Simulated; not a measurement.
# K2O4Cr2, revPBE: a self-consistent calculation at fixed positions

Program: an electronic-structure code (development build), plane waves with its own PAW datasets. The cell matches entry 1534559 of the Crystallography Open Database, at 1.036 times its volume per atom.

## Input

Lengths are in Å, energies in eV and positions fractional. Keys for the starting density, mixing and convergence are left out.

```yaml
crystal:
  lattice:
    - [0.0, 1.77846194, 12.06972179]
    - [-1.5401869, -0.88923097, 12.06972179]
    - [1.5401869, -0.88923097, 12.06972179]
  atoms:
    - { symbol: K, position: [0.0, 0.0, 0.0] }
    - { symbol: K, position: [0.5, 0.5, 0.5] }
    - { symbol: O, position: [0.11205, 0.11205, 0.11205] }
    - { symbol: O, position: [0.61205, 0.61205, 0.61205] }
    - { symbol: O, position: [0.38795, 0.38795, 0.38795] }
    - { symbol: O, position: [0.88795, 0.88795, 0.88795] }
    - { symbol: Cr, position: [0.25, 0.25, 0.25], spin: 3.0 }
    - { symbol: Cr, position: [0.75, 0.75, 0.75], spin: -3.0 }
kpoints:
  mp_grid: { grid: [7, 7, 7], shift: [0.0, 0.0, 0.0] }
magnetization:
  spin_polarized: true
scf:
  occupations: { method: tetrahedron }
hamiltonian:
  pseudopotentials: { kind: paw }
  xc: revpbe
basis:
  ecutwfc: 420
```

## Result

- Free energy: -12122.3833 eV per cell, -1515.2979 eV per atom (its zero depends on the PAW datasets)
- Valence electrons: 70
- k-points at the start of the run: 44
- Spin: collinear
- Total spin moment of the cell: about 0.0 μB

Electrons near each atom are the smooth valence density's integral over a sphere (radii in Å: K 1.40, O 0.95, Cr 1.40). The spheres may overlap, only waves up to 11 Å⁻¹ are summed, and the values aren't ionic charges. The spin moments are the program's own, from other spheres that don't overlap.

| Atom | Electrons | Spin moment, μB |
|---|---|---|
| K 1 | 7.97 | 0.00 |
| K 2 | 7.97 | 0.00 |
| O 3 | 5.70 | 0.00 |
| O 4 | 5.70 | 0.00 |
| O 5 | 5.70 | 0.00 |
| O 6 | 5.70 | 0.00 |
| Cr 7 | 13.68 | 2.49 |
| Cr 8 | 13.68 | -2.49 |

Long-wave Fourier components of the smooth valence density, as its integral over the cell times exp(-iG·r), in electrons:

| h k l | d, Å | Re | Im |
|---|---|---|---|
| 2 2 2 | 6.035 | -20.4 | 0.00 |
| 4 4 4 | 3.017 | 18.4 | 0.00 |
| 0 1 1 | 2.639 | -5.46 | 0.00 |
| 1 1 0 | 2.639 | -5.46 | 0.00 |
| 1 0 1 | 2.639 | -5.46 | 0.00 |
| 2 1 1 | 2.559 | 10.0 | 0.00 |
| 1 2 1 | 2.559 | 10.0 | 0.00 |
| 1 1 2 | 2.559 | 10.0 | 0.00 |
| 2 3 3 | 2.298 | 34.2 | 0.00 |
| 3 3 2 | 2.298 | 34.2 | 0.00 |
| 3 2 3 | 2.298 | 34.2 | 0.00 |
| 4 3 3 | 2.148 | 1.95 | 0.00 |
| 3 4 3 | 2.148 | 1.95 | 0.00 |
| 3 3 4 | 2.148 | 1.95 | 0.00 |

This state isn't known to be the ground state.
